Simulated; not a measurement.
# Si3, PBE: a self-consistent calculation at fixed positions

Program: an electronic-structure code (development build), plane waves with its own PAW datasets. The cell is a crystal's, with a point defect. It was generated, and needn't be a real material.

## Input

Lengths are in Å, energies in eV and positions fractional. Keys for the starting density, mixing and convergence are left out.

```yaml
crystal:
  lattice:
    - [0.00381, 3.530695, 0.003479]
    - [3.528382, 0.00381, -0.001998]
    - [1.7684, 1.763242, -4.071559]
  atoms:
    - { symbol: Si, position: [0.442841, 0.455637, 0.071902] }
    - { symbol: Si, position: [0.717413, 0.258168, 0.526982] }
    - { symbol: Si, position: [0.291581, 0.698266, 0.512343] }
kpoints:
  mp_grid: { grid: [6, 6, 5], shift: [0.5, 0.5, 0.0] }
magnetization:
  spin_polarized: false
scf:
  occupations: { method: fermi_dirac }
  lower_state_search: "off"
hamiltonian:
  pseudopotentials: { kind: paw }
  xc: pbe
basis:
  ecutwfc: 420
```

## Result

- Free energy: -1905.5137 eV per cell, -635.1712 eV per atom (its zero depends on the PAW datasets)
- Energy extrapolated to zero smearing: -1905.4932 eV per cell
- Valence electrons: 12
- k-points at the start of the run: 90
- Spin: not polarised

Electrons near each atom are the smooth valence density's integral over a sphere (radii in Å: Si 1.40). The spheres may overlap, only waves up to 11 Å⁻¹ are summed, and the values aren't ionic charges.

| Atom | Electrons |
|---|---|
| Si 1 | 3.26 |
| Si 2 | 3.62 |
| Si 3 | 3.65 |

Long-wave Fourier components of the smooth valence density, as its integral over the cell times exp(-iG·r), in electrons:

| h k l | d, Å | Re | Im |
|---|---|---|---|
| 0 0 1 | 4.072 | -2.18 | -0.39 |
| 1 0 0 | 3.242 | -1.83 | -0.44 |
| 0 1 1 | 3.239 | -0.59 | 0.23 |
| 1 0 1 | 3.237 | -0.74 | 0.04 |
| 0 1 0 | 3.236 | -1.74 | -0.42 |
| 1 1 1 | 2.498 | -0.55 | 0.11 |
| 1 -1 0 | 2.493 | -0.38 | 0.21 |
| 1 0 -1 | 2.154 | 0.13 | -0.08 |
| 0 1 2 | 2.153 | -0.19 | 0.10 |
| 0 1 -1 | 2.151 | 0.07 | -0.08 |
| 1 0 2 | 2.150 | -0.15 | 0.13 |
| 1 1 0 | 2.130 | 0.41 | 0.11 |
| 1 1 2 | 2.129 | 0.37 | -0.06 |
| 1 -1 -1 | 2.128 | 0.27 | 0.05 |

This state isn't known to be the ground state.
